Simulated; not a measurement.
# TeRu2, PBE: a self-consistent calculation at fixed positions

Program: an electronic-structure code (development build), plane waves with its own PAW datasets. The cell is a known structure type with other elements put in, then strained and with its atoms displaced. It was generated, and needn't be a real material.

## Input

Lengths are in Å, energies in eV and positions fractional. Keys for the starting density, mixing and convergence are left out.

```yaml
crystal:
  lattice:
    - [-0.001651, 3.146181, 3.048552]
    - [3.015273, -0.064027, 3.110927]
    - [3.0242, 3.217484, -0.072954]
  atoms:
    - { symbol: Te, position: [0.933579, 0.047873, 0.017939] }
    - { symbol: Ru, position: [0.283984, 0.244115, 0.231221] }
    - { symbol: Ru, position: [0.720781, 0.763484, 0.717335] }
kpoints:
  mp_grid: { grid: [5, 5, 5], shift: [0.0, 0.5, 0.5] }
magnetization:
  spin_polarized: false
scf:
  occupations: { method: fermi_dirac, width: 0.0107 }
  lower_state_search: "off"
hamiltonian:
  pseudopotentials: { kind: paw }
  xc: pbe
basis:
  ecutwfc: 420
```

## Result

- Free energy: -18735.1478 eV per cell, -6245.0493 eV per atom (its zero depends on the PAW datasets)
- Energy extrapolated to zero smearing: -18735.1470 eV per cell
- Valence electrons: 48
- k-points at the start of the run: 63
- Spin: not polarised

Electrons near each atom are the smooth valence density's integral over a sphere (radii in Å: Te 1.40, Ru 1.40). The spheres may overlap, only waves up to 11 Å⁻¹ are summed, and the values aren't ionic charges.

| Atom | Electrons |
|---|---|
| Te 1 | 14.48 |
| Ru 2 | 15.19 |
| Ru 3 | 15.05 |

Long-wave Fourier components of the smooth valence density, as its integral over the cell times exp(-iG·r), in electrons:

| h k l | d, Å | Re | Im |
|---|---|---|---|
| 0 0 1 | 3.652 | 9.76 | -1.38 |
| 0 1 0 | 3.638 | 11.7 | -3.23 |
| 1 0 0 | 3.547 | 5.24 | 4.36 |
| 1 1 1 | 3.544 | 14.6 | 0.54 |
| 1 0 1 | 3.212 | -10.3 | 0.10 |
| 1 1 0 | 3.114 | -10.2 | 1.93 |
| 0 1 1 | 3.021 | -10.6 | -6.52 |
| 0 1 -1 | 2.285 | 20.8 | -3.93 |
| 1 1 2 | 2.203 | 19.4 | 2.96 |
| 1 -1 0 | 2.198 | 18.0 | 4.52 |
| 2 1 1 | 2.189 | 18.5 | 4.06 |
| 1 0 -1 | 2.172 | 18.5 | 1.05 |
| 1 2 1 | 2.164 | 19.4 | -0.65 |
| 1 0 2 | 1.945 | 8.55 | 2.08 |

This state isn't known to be the ground state.
